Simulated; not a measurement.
# O4Na2Mn2, PBEsol: a self-consistent calculation at fixed positions

Program: an electronic-structure code (development build), plane waves with its own PAW datasets. The cell is strained, with displaced atoms. It was generated, and needn't be a real material.

## Input

Lengths are in Å, energies in eV and positions fractional. Keys for the starting density, mixing and convergence are left out.

```yaml
crystal:
  lattice:
    - [2.906435, 0.001927, -0.019755]
    - [0.004272, 6.462534, -0.048952]
    - [-0.033064, -0.036957, 4.851081]
  atoms:
    - { symbol: O, position: [0.225532, 0.188787, 0.773949] }
    - { symbol: O, position: [0.685239, 0.828243, 0.234601] }
    - { symbol: Na, position: [0.249581, 0.118443, 0.239594] }
    - { symbol: Na, position: [0.767891, 0.877106, 0.743529] }
    - { symbol: O, position: [0.313789, 0.552663, 0.737402] }
    - { symbol: O, position: [0.735479, 0.438299, 0.23424] }
    - { symbol: Mn, position: [0.259032, 0.633363, 0.279874] }
    - { symbol: Mn, position: [0.741859, 0.38119, 0.77464] }
kpoints:
  mp_grid: { grid: [6, 3, 4], shift: [0.5, 0.5, 0.0] }
magnetization:
  spin_polarized: false
scf:
  occupations: { method: fermi_dirac, width: 0.0596 }
  lower_state_search: "off"
hamiltonian:
  pseudopotentials: { kind: paw }
  xc: pbesol
basis:
  ecutwfc: 420
```

## Result

- Free energy: -12932.1063 eV per cell, -1616.5133 eV per atom (its zero depends on the PAW datasets)
- Energy extrapolated to zero smearing: -12932.0412 eV per cell
- Valence electrons: 72
- k-points at the start of the run: 36
- Spin: not polarised

Electrons near each atom are the smooth valence density's integral over a sphere (radii in Å: O 0.95, Na 1.40, Mn 1.40). The spheres may overlap, only waves up to 11 Å⁻¹ are summed, and the values aren't ionic charges.

| Atom | Electrons |
|---|---|
| O 1 | 5.66 |
| O 2 | 5.67 |
| Na 3 | 8.44 |
| Na 4 | 8.37 |
| O 5 | 5.72 |
| O 6 | 5.61 |
| Mn 7 | 15.29 |
| Mn 8 | 15.78 |

Long-wave Fourier components of the smooth valence density, as the integral over the cell of the density times exp(-iG·r), in electrons:

| h k l | d, Å | Re | Im |
|---|---|---|---|
| 0 1 0 | 6.462 | -12.9 | 0.46 |
| 0 0 1 | 4.850 | 1.25 | 0.02 |
| 0 1 -1 | 3.908 | -11.4 | -2.49 |
| 0 1 1 | 3.851 | 12.7 | -5.52 |
| 0 2 0 | 3.231 | 1.43 | 1.07 |
| 1 0 0 | 2.906 | -3.54 | -0.06 |
| 0 2 -1 | 2.708 | 19.5 | 1.95 |
| 0 2 1 | 2.670 | -20.0 | 3.99 |
| 1 1 0 | 2.652 | 3.09 | -2.70 |
| 1 -1 0 | 2.649 | 2.02 | 1.25 |
| 1 0 -1 | 2.508 | 15.5 | 1.24 |
| 1 0 1 | 2.478 | -15.4 | 4.59 |
| 0 0 2 | 2.425 | -43.4 | 3.78 |
| 1 1 -1 | 2.345 | 0.11 | -4.32 |

This state isn't known to be the ground state. Spin polarisation was switched off, and a magnetic state may lie much lower.
